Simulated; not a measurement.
# NiF6Pt, PBE +U: a self-consistent calculation at fixed positions

Program: an electronic-structure code (development build), plane waves with its own PAW datasets. The cell is strained, with displaced atoms. It was generated, and needn't be a real material.

## Input

Lengths are in Å, energies in eV and positions fractional. Keys for the starting density, mixing and convergence are left out.

```yaml
crystal:
  lattice:
    - [4.842274, -0.17296, 0.03624]
    - [-2.570925, 4.132938, 0.053905]
    - [-2.437546, 1.512225, 4.532566]
  atoms:
    - { symbol: Ni, position: [0.501943, 0.491894, 0.489821] }
    - { symbol: F, position: [0.221489, 0.120225, 0.722226] }
    - { symbol: F, position: [0.870459, 0.357459, 0.747652] }
    - { symbol: F, position: [0.596492, 0.751402, 0.743252] }
    - { symbol: F, position: [0.809031, 0.903522, 0.239539] }
    - { symbol: F, position: [0.099202, 0.617818, 0.253482] }
    - { symbol: F, position: [0.397877, 0.233742, 0.284817] }
    - { symbol: Pt, position: [0.994963, 0.989915, 0.013245] }
kpoints:
  mp_grid: { grid: [5, 5, 4], shift: [0.0, 0.0, 0.5] }
magnetization:
  spin_polarized: true
scf:
  occupations: { method: gaussian, width: 0.0368 }
hamiltonian:
  pseudopotentials: { kind: paw }
  xc: pbe
  hubbard:
    projectors: all-electron-ortho-atomic
    sites: [{ species: Ni, l: d, u: 6.44, j: 0.44 }]
basis:
  ecutwfc: 420
```

## Result

- Free energy: -23203.5696 eV per cell, -2900.4462 eV per atom (its zero depends on the PAW datasets)
- Energy extrapolated to zero smearing: -23203.5696 eV per cell
- Valence electrons: 78
- k-points at the start of the run: 50
- Spin: collinear
- Total spin moment of the cell: about 2.0 μB

Electrons near each atom are the smooth valence density's integral over a sphere (radii in Å: Ni 1.38, F 0.96, Pt 1.40). The spheres may overlap, only waves up to 11 Å⁻¹ are summed, and the values aren't ionic charges. The spin moments are the program's own, from other spheres that don't overlap.

| Atom | Electrons | Spin moment, μB |
|---|---|---|
| Ni 1 | 18.34 | 1.66 |
| F 2 | 6.82 | 0.03 |
| F 3 | 6.81 | 0.02 |
| F 4 | 6.73 | 0.02 |
| F 5 | 7.16 | 0.02 |
| F 6 | 6.82 | 0.02 |
| F 7 | 6.80 | 0.03 |
| Pt 8 | 18.95 | 0.02 |

Eigenvalues of the Hubbard occupation matrices (spin up; spin down):

- Ni 1 3d: 0.99 0.99 1.00 1.00 1.00; 0.10 0.12 0.99 1.00 1.00

Long-wave Fourier components of the smooth valence density, as its integral over the cell times exp(-iG·r), in electrons:

| h k l | d, Å | Re | Im |
|---|---|---|---|
| 0 0 1 | 4.524 | -4.17 | -1.95 |
| 1 -1 -1 | 4.092 | 1.52 | 4.17 |
| 1 0 0 | 3.887 | 0.51 | 0.89 |
| 0 1 0 | 3.832 | -0.29 | -1.32 |
| 1 -1 0 | 3.618 | 30.7 | -1.95 |
| 0 1 1 | 3.525 | 29.9 | 2.89 |
| 1 0 -1 | 3.411 | 29.9 | 4.22 |
| 1 -1 -2 | 2.666 | 17.1 | -0.01 |
| 1 0 1 | 2.634 | 19.9 | 0.13 |
| 0 1 -1 | 2.553 | 17.3 | 3.16 |
| 1 -2 -1 | 2.428 | 7.09 | -1.88 |
| 2 -1 -1 | 2.416 | 4.14 | 0.28 |
| 0 1 2 | 2.291 | -3.21 | -3.99 |
| 1 -1 1 | 2.289 | -7.73 | 0.47 |

This state isn't known to be the ground state.
